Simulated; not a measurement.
# CoF6Zn, r2SCAN +U: a self-consistent calculation at fixed positions

Program: an electronic-structure code (development build), plane waves with its own PAW datasets. The cell is a known structure type with other elements put in, then strained and with its atoms displaced. It was generated, and needn't be a real material.

## Input

Lengths are in Å, energies in eV and positions fractional. Keys for the starting density, mixing and convergence are left out.

```yaml
crystal:
  lattice:
    - [2.498666, 4.238266, 0.006796]
    - [-2.569335, 4.279067, 0.031801]
    - [0.000426, -2.818498, 4.401255]
  atoms:
    - { symbol: Co, position: [0.983947, 0.992518, 0.013919] }
    - { symbol: F, position: [0.210282, 0.661286, 0.748285] }
    - { symbol: F, position: [0.854847, 0.262658, 0.74831] }
    - { symbol: F, position: [0.673139, 0.861948, 0.740798] }
    - { symbol: F, position: [0.789347, 0.356984, 0.257451] }
    - { symbol: F, position: [0.176749, 0.750552, 0.253343] }
    - { symbol: F, position: [0.366304, 0.153736, 0.252779] }
    - { symbol: Zn, position: [0.508588, 0.502363, 0.495244] }
kpoints:
  mp_grid: { grid: [5, 4, 4], shift: [0.5, 0.5, 0.5] }
magnetization:
  spin_polarized: true
scf:
  occupations: { method: methfessel_paxton, width: 0.0754 }
hamiltonian:
  pseudopotentials: { kind: paw }
  xc: r2scan
  hubbard:
    projectors: all-electron-ortho-atomic
    sites: [{ species: Co, l: d, u_eff: 6.9 }]
basis:
  ecutwfc: 500
```

## Result

- Free energy: -13311.3910 eV per cell, -1663.9239 eV per atom (its zero depends on the PAW datasets)
- Energy extrapolated to zero smearing: -13311.3910 eV per cell
- Valence electrons: 71
- k-points at the start of the run: 40
- Spin: collinear
- Total spin moment of the cell: about 3.0 μB

Electrons near each atom are the smooth valence density's integral over a sphere (radii in Å: Co 1.39, F 0.96, Zn 1.40). The spheres may overlap, only waves up to 11 Å⁻¹ are summed, and the values aren't ionic charges. The spin moments are the program's own, from other spheres that don't overlap.

| Atom | Electrons | Spin moment, μB |
|---|---|---|
| Co 1 | 17.93 | 2.99 |
| F 2 | 6.74 | -0.01 |
| F 3 | 6.70 | -0.14 |
| F 4 | 6.83 | 0.06 |
| F 5 | 6.79 | 0.06 |
| F 6 | 6.82 | -0.01 |
| F 7 | 6.73 | -0.10 |
| Zn 8 | 12.29 | -0.24 |

Eigenvalues of the Hubbard occupation matrices (spin up; spin down):

- Co 1 3d: 0.96 0.97 0.99 0.99 1.00; 0.08 0.10 0.20 0.27 1.00

Long-wave Fourier components of the smooth valence density, as its integral over the cell times exp(-iG·r), in electrons:

| h k l | d, Å | Re | Im |
|---|---|---|---|
| 0 0 1 | 4.414 | 3.28 | -1.50 |
| 0 1 0 | 4.180 | 4.19 | 0.82 |
| 1 0 0 | 4.106 | 6.80 | 2.09 |
| 1 1 -1 | 4.043 | 7.05 | 4.46 |
| 0 1 -1 | 3.634 | 29.1 | 0.79 |
| 1 0 -1 | 3.627 | 29.9 | -0.91 |
| 1 1 0 | 3.596 | 27.6 | 1.58 |
| 0 1 1 | 2.659 | 12.8 | 0.07 |
| 1 0 1 | 2.623 | 12.0 | 1.54 |
| 1 1 -2 | 2.602 | 13.0 | 1.69 |
| 1 -1 0 | 2.534 | 3.85 | 0.02 |
| 1 2 -1 | 2.494 | 4.55 | 5.22 |
| 2 1 -1 | 2.460 | 8.74 | 4.41 |
| 1 0 -2 | 2.262 | 0.76 | 3.30 |

This state isn't known to be the ground state.
